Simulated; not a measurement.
# InGaTe3, r2SCAN: a self-consistent calculation at fixed positions

Program: an electronic-structure code (development build), plane waves with its own PAW datasets. The cell is a known structure type with other elements put in, at an estimated volume, with no exact symmetry. It was generated, and needn't be a real material.

## Input

Lengths are in Å, energies in eV and positions fractional. Keys for the starting density, mixing and convergence are left out.

```yaml
crystal:
  lattice:
    - [3.25275965, 6.04895946, -0.31893872]
    - [-3.43622582, 6.15488348, -0.11874432]
    - [-0.20187275, -0.25481353, 6.98462183]
  atoms:
    - { symbol: In, position: [0.334242, 0.354733, 0.49979] }
    - { symbol: Ga, position: [0.0028, 0.030891, 0.34272] }
    - { symbol: Te, position: [0.006851, 0.645235, 0.256314] }
    - { symbol: Te, position: [0.350924, 0.983656, 0.234147] }
    - { symbol: Te, position: [0.646103, 0.347504, 0.216903] }
kpoints:
  mp_grid: { grid: [3, 3, 3], shift: [0.0, 0.5, 0.5] }
magnetization:
  spin_polarized: false
scf:
  occupations: { method: fermi_dirac }
  lower_state_search: "off"
hamiltonian:
  pseudopotentials: { kind: paw }
  xc: r2scan
basis:
  ecutwfc: 500
```

## Result

- Free energy: -30385.0132 eV per cell, -6077.0026 eV per atom (its zero depends on the PAW datasets)
- Energy extrapolated to zero smearing: -30384.9233 eV per cell
- Valence electrons: 74
- k-points at the start of the run: 14
- Spin: not polarised

Electrons near each atom are the smooth valence density's integral over a sphere (radii in Å: In 1.40, Ga 1.40, Te 1.40). The spheres may overlap, only waves up to 11 Å⁻¹ are summed, and the values aren't ionic charges.

| Atom | Electrons |
|---|---|
| In 1 | 11.39 |
| Ga 2 | 12.15 |
| Te 3 | 14.09 |
| Te 4 | 14.07 |
| Te 5 | 14.11 |

Long-wave Fourier components of the smooth valence density, as its integral over the cell times exp(-iG·r), in electrons:

| h k l | d, Å | Re | Im |
|---|---|---|---|
| 0 0 1 | 6.961 | -14.1 | -52.4 |
| 1 1 0 | 6.087 | 5.96 | 7.73 |
| 0 1 0 | 5.941 | 1.97 | -9.85 |
| 1 0 0 | 5.772 | 3.17 | -10.2 |
| 1 1 -1 | 4.759 | 2.19 | -1.82 |
| 1 0 -1 | 4.647 | -2.58 | 16.5 |
| 0 1 1 | 4.559 | -0.25 | 0.00 |
| 0 1 -1 | 4.480 | 0.94 | 13.0 |
| 1 1 1 | 4.424 | -1.76 | -16.6 |
| 1 0 1 | 4.264 | -4.51 | 2.69 |
| 1 2 0 | 3.522 | 3.90 | -34.9 |
| 0 0 2 | 3.481 | -25.9 | 3.70 |
| 2 1 0 | 3.417 | 1.25 | 23.0 |
| 1 -1 0 | 3.339 | 0.91 | -22.5 |

This state isn't known to be the ground state.
